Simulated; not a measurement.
# Cu4Ge4Er3, PBE: a self-consistent calculation at fixed positions

Program: an electronic-structure code (development build), plane waves with its own PAW datasets. The cell matches entry 1532692 of the Crystallography Open Database, at 1.024 times its volume per atom.

## Input

Lengths are in Å, energies in eV and positions fractional. Keys for the starting density, mixing and convergence are left out.

```yaml
crystal:
  lattice:
    - [0.0, 0.0, 4.184667]
    - [0.0, -6.656326, 0.0]
    - [6.948075, 3.328163, -2.092334]
  atoms:
    - { symbol: Cu, position: [0.3282, 0.1402, 0.6564] }
    - { symbol: Cu, position: [0.6718, 0.8598, 0.3436] }
    - { symbol: Cu, position: [0.3282, 0.5162, 0.6564] }
    - { symbol: Cu, position: [0.6718, 0.4838, 0.3436] }
    - { symbol: Ge, position: [0.5, 0.809, 0.0] }
    - { symbol: Ge, position: [0.5, 0.191, 0.0] }
    - { symbol: Ge, position: [0.212, 0.712, 0.424] }
    - { symbol: Ge, position: [0.788, 0.288, 0.576] }
    - { symbol: Er, position: [0.0, 0.5, 0.0] }
    - { symbol: Er, position: [0.133, 0.133, 0.266] }
    - { symbol: Er, position: [0.867, 0.867, 0.734] }
kpoints:
  mp_grid: { grid: [5, 3, 3], shift: [0.5, 0.0, 0.0] }
magnetization:
  spin_polarized: false
scf:
  occupations: { method: fermi_dirac, width: 0.0672 }
  lower_state_search: "off"
hamiltonian:
  pseudopotentials: { kind: paw }
  xc: pbe
basis:
  ecutwfc: 420
```

## Result

- Free energy: -79944.1815 eV per cell, -7267.6529 eV per atom (its zero depends on the PAW datasets)
- Energy extrapolated to zero smearing: -79943.6621 eV per cell
- Valence electrons: 198
- k-points at the start of the run: 16
- Spin: not polarised

Electrons near each atom are the smooth valence density's integral over a sphere (radii in Å: Cu 1.40, Ge 1.40, Er 1.40). The spheres may overlap, only waves up to 11 Å⁻¹ are summed, and the values aren't ionic charges.

| Atom | Electrons |
|---|---|
| Cu 1 | 18.74 |
| Cu 2 | 18.74 |
| Cu 3 | 18.74 |
| Cu 4 | 18.74 |
| Ge 5 | 13.19 |
| Ge 6 | 13.19 |
| Ge 7 | 13.21 |
| Ge 8 | 13.21 |
| Er 9 | 19.99 |
| Er 10 | 20.03 |
| Er 11 | 20.03 |

Long-wave Fourier components of the smooth valence density, as its integral over the cell times exp(-iG·r), in electrons:

| h k l | d, Å | Re | Im |
|---|---|---|---|
| 0 0 1 | 6.948 | -21.0 | 0.00 |
| 0 1 0 | 6.003 | -2.83 | 0.00 |
| 0 1 -1 | 6.003 | -2.83 | 0.00 |
| 1 0 0 | 4.007 | -7.84 | 0.00 |
| 1 0 -1 | 4.007 | -7.84 | 0.00 |
| 0 1 1 | 3.802 | 3.05 | 0.00 |
| 0 1 -2 | 3.802 | 3.05 | 0.00 |
| 1 1 -1 | 3.543 | 10.8 | 0.00 |
| 1 -1 0 | 3.543 | 10.8 | 0.00 |
| 0 0 2 | 3.474 | -5.94 | 0.00 |
| 0 2 -1 | 3.328 | 8.50 | 0.00 |
| 1 1 0 | 3.156 | -20.1 | 0.00 |
| 1 -1 1 | 3.156 | -20.1 | 0.00 |
| 1 1 -2 | 3.156 | -20.1 | 0.00 |

This state isn't known to be the ground state.
